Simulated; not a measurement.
# Ba2Cd2Sb2F2, CAM-B3LYP: a self-consistent calculation at fixed positions

Program: an electronic-structure code (development build), plane waves with its own PAW datasets. The cell matches entry 7026685 of the Crystallography Open Database, at 1.042 times its volume per atom.

## Input

Lengths are in Å, energies in eV and positions fractional. Keys for the starting density, mixing and convergence are left out.

```yaml
crystal:
  lattice:
    - [4.643139, 0.0, 0.0]
    - [0.0, 4.643139, 0.0]
    - [0.0, 0.0, 9.875999]
  atoms:
    - { symbol: Ba, position: [0.25, 0.25, 0.35865] }
    - { symbol: Ba, position: [0.75, 0.75, 0.64135] }
    - { symbol: Cd, position: [0.25, 0.75, 0.0] }
    - { symbol: Cd, position: [0.75, 0.25, 0.0] }
    - { symbol: Sb, position: [0.25, 0.25, 0.81486] }
    - { symbol: Sb, position: [0.75, 0.75, 0.18514] }
    - { symbol: F, position: [0.25, 0.75, 0.5] }
    - { symbol: F, position: [0.75, 0.25, 0.5] }
kpoints:
  mp_grid: { grid: [3, 3, 1], shift: [0, 0, 0] }
magnetization:
  spin_polarized: false
scf:
  occupations: { method: fermi_dirac }
hamiltonian:
  pseudopotentials: { kind: paw }
  xc: cam_b3lyp
basis:
  ecutwfc: 420
```

## Result

The hybrid ran on the mesh above. Its free energy and density were then corrected to a 4×4×2 mesh, by adding the change that a BLYP run showed between the two meshes.

- Free energy: -43139.3749 eV per cell, -5392.4219 eV per atom (its zero depends on the PAW datasets)
- Valence electrons: 104
- k-points at the start of the run: 3
- Spin: not polarised

Electrons near each atom are the smooth valence density's integral over a sphere (radii in Å: Ba 1.40, Cd 1.40, Sb 1.40, F 0.96). The spheres may overlap, only waves up to 11 Å⁻¹ are summed, and the values aren't ionic charges.

| Atom | Electrons |
|---|---|
| Ba 1 | 7.30 |
| Ba 2 | 7.30 |
| Cd 3 | 18.69 |
| Cd 4 | 18.69 |
| Sb 5 | 13.25 |
| Sb 6 | 13.25 |
| F 7 | 6.73 |
| F 8 | 6.73 |

Long-wave Fourier components of the smooth valence density, as its integral over the cell times exp(-iG·r), in electrons:

| h k l | d, Å | Re | Im |
|---|---|---|---|
| 0 0 1 | 9.876 | 24.7 | 0.00 |
| 0 0 2 | 4.938 | 27.6 | 0.00 |
| 0 1 1 | 4.202 | 12.4 | 0.00 |
| 0 1 -1 | 4.202 | -12.4 | 0.00 |
| 1 0 1 | 4.202 | 12.4 | 0.00 |
| 1 0 -1 | 4.202 | -12.4 | 0.00 |
| 0 1 2 | 3.383 | 22.5 | 0.00 |
| 0 1 -2 | 3.383 | -22.5 | 0.00 |
| 1 0 2 | 3.383 | 22.5 | 0.00 |
| 1 0 -2 | 3.383 | -22.5 | 0.00 |
| 0 0 3 | 3.292 | 5.91 | 0.00 |
| 1 1 0 | 3.283 | 13.0 | 0.00 |
| 1 -1 0 | 3.283 | -13.0 | 0.00 |
| 1 1 1 | 3.115 | 13.6 | 0.00 |

This state isn't known to be the ground state.
